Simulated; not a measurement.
# Br4, r2SCAN with spin-orbit coupling: a self-consistent calculation at fixed positions

Program: an electronic-structure code (development build), plane waves with its own PAW datasets. The cell is strained, with displaced atoms. It was generated, and needn't be a real material.

## Input

Lengths are in Å, energies in eV and positions fractional. Keys for the starting density, mixing and convergence are left out.

```yaml
crystal:
  lattice:
    - [3.215727, 2.325599, -0.062213]
    - [3.246198, -2.370344, 0.04588]
    - [0.021539, 0.209327, -8.57828]
  atoms:
    - { symbol: Br, position: [0.086962, 0.871071, 0.891271] }
    - { symbol: Br, position: [0.361687, 0.64949, 0.374554] }
    - { symbol: Br, position: [0.897906, 0.115148, 0.109752] }
    - { symbol: Br, position: [0.648164, 0.356265, 0.599207] }
kpoints:
  mp_grid: { grid: [5, 5, 2], shift: [0.5, 0.0, 0.5] }
magnetization:
  noncollinear: true
  spin_orbit: true
scf:
  occupations: { method: fermi_dirac, width: 0.0217 }
hamiltonian:
  pseudopotentials: { kind: paw_fr }
  xc: r2scan
basis:
  ecutwfc: 500
```

## Result

- Free energy: -11157.1174 eV per cell, -2789.2794 eV per atom (its zero depends on the PAW datasets)
- Energy extrapolated to zero smearing: -11157.1174 eV per cell
- Valence electrons: 28
- k-points at the start of the run: 25
- Spin: spinor wavefunctions, with every site's spin moment under 0.01 μB

Electrons near each atom are the smooth valence density's integral over a sphere (radii in Å: Br 1.40). The spheres may overlap, only waves up to 11 Å⁻¹ are summed, and the values aren't ionic charges.

| Atom | Electrons |
|---|---|
| Br 1 | 6.24 |
| Br 2 | 5.94 |
| Br 3 | 6.24 |
| Br 4 | 5.94 |

Long-wave Fourier components of the smooth valence density, as its integral over the cell times exp(-iG·r), in electrons:

| h k l | d, Å | Re | Im |
|---|---|---|---|
| 0 0 1 | 8.571 | 0.13 | -0.81 |
| 0 0 2 | 4.285 | 3.19 | 0.23 |
| 0 1 0 | 3.821 | 0.88 | 0.34 |
| 1 0 0 | 3.772 | 1.54 | 0.45 |
| 0 1 -1 | 3.537 | 6.67 | 0.37 |
| 1 0 1 | 3.506 | 6.73 | 0.29 |
| 0 1 1 | 3.445 | 7.49 | 0.47 |
| 1 0 -1 | 3.401 | 8.53 | -0.64 |
| 1 1 0 | 3.231 | 12.1 | 0.25 |
| 1 1 1 | 3.029 | -0.60 | 0.18 |
| 1 1 -1 | 3.018 | 0.69 | 0.98 |
| 0 1 -2 | 2.904 | 8.02 | -0.49 |
| 1 0 2 | 2.891 | 7.37 | 0.65 |
| 0 0 3 | 2.857 | 0.09 | 0.71 |

This state isn't known to be the ground state.
